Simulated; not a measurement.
# Ni5Ho, r2SCAN: a self-consistent calculation at fixed positions

Program: an electronic-structure code (development build), plane waves with its own PAW datasets. The cell is a known structure type with other elements put in, at an estimated volume. It was generated, and needn't be a real material.

## Input

Lengths are in Å, energies in eV and positions fractional. Keys for the starting density, mixing and convergence are left out.

```yaml
crystal:
  lattice:
    - [2.393899, 4.146355, 0.0]
    - [-2.393899, 4.146355, 0.0]
    - [0.0, 0.0, 3.954929]
  atoms:
    - { symbol: Ni, position: [0.3333, 0.3334, 0.0] }
    - { symbol: Ni, position: [0.6666, 0.6667, 0.0] }
    - { symbol: Ni, position: [0.5, 0.5, 0.5] }
    - { symbol: Ni, position: [0.5, 0.0, 0.5] }
    - { symbol: Ni, position: [0.0, 0.5, 0.5] }
    - { symbol: Ho, position: [0.0, 0.0, 0.0] }
kpoints:
  mp_grid: { grid: [4, 4, 5], shift: [0.0, 0.0, 0.5] }
magnetization:
  spin_polarized: false
scf:
  occupations: { method: fermi_dirac }
hamiltonian:
  pseudopotentials: { kind: paw }
  xc: r2scan
basis:
  ecutwfc: 500
```

## Result

- Free energy: -40555.7562 eV per cell, -6759.2927 eV per atom (its zero depends on the PAW datasets)
- Energy extrapolated to zero smearing: -40555.4717 eV per cell
- Valence electrons: 111
- k-points at the start of the run: 42 (the crystal's symmetry wasn't imposed)
- Spin: not polarised

Electrons near each atom are the smooth valence density's integral over a sphere (radii in Å: Ni 1.38, Ho 1.40). The spheres may overlap, only waves up to 11 Å⁻¹ are summed, and the values aren't ionic charges.

| Atom | Electrons |
|---|---|
| Ni 1 | 17.96 |
| Ni 2 | 17.96 |
| Ni 3 | 17.96 |
| Ni 4 | 17.96 |
| Ni 5 | 17.96 |
| Ho 6 | 19.09 |

Long-wave Fourier components of the smooth valence density, as its integral over the cell times exp(-iG·r), in electrons:

| h k l | d, Å | Re | Im |
|---|---|---|---|
| 1 1 0 | 4.146 | -14.6 | 0.00 |
| 0 1 0 | 4.146 | -14.6 | 0.00 |
| 1 0 0 | 4.146 | -14.6 | 0.00 |
| 0 0 1 | 3.955 | 0.72 | 0.00 |
| 1 1 1 | 2.862 | 13.1 | 0.00 |
| 1 1 -1 | 2.862 | 13.1 | 0.00 |
| 0 1 1 | 2.862 | 13.1 | 0.00 |
| 0 1 -1 | 2.862 | 13.1 | 0.00 |
| 1 0 1 | 2.862 | 13.1 | 0.00 |
| 1 0 -1 | 2.862 | 13.1 | 0.00 |
| 1 2 0 | 2.394 | 23.2 | -0.01 |
| 2 1 0 | 2.394 | 23.2 | 0.01 |
| 1 -1 0 | 2.394 | 23.2 | 0.02 |
| 2 2 0 | 2.073 | 31.2 | 0.00 |

This state isn't known to be the ground state.
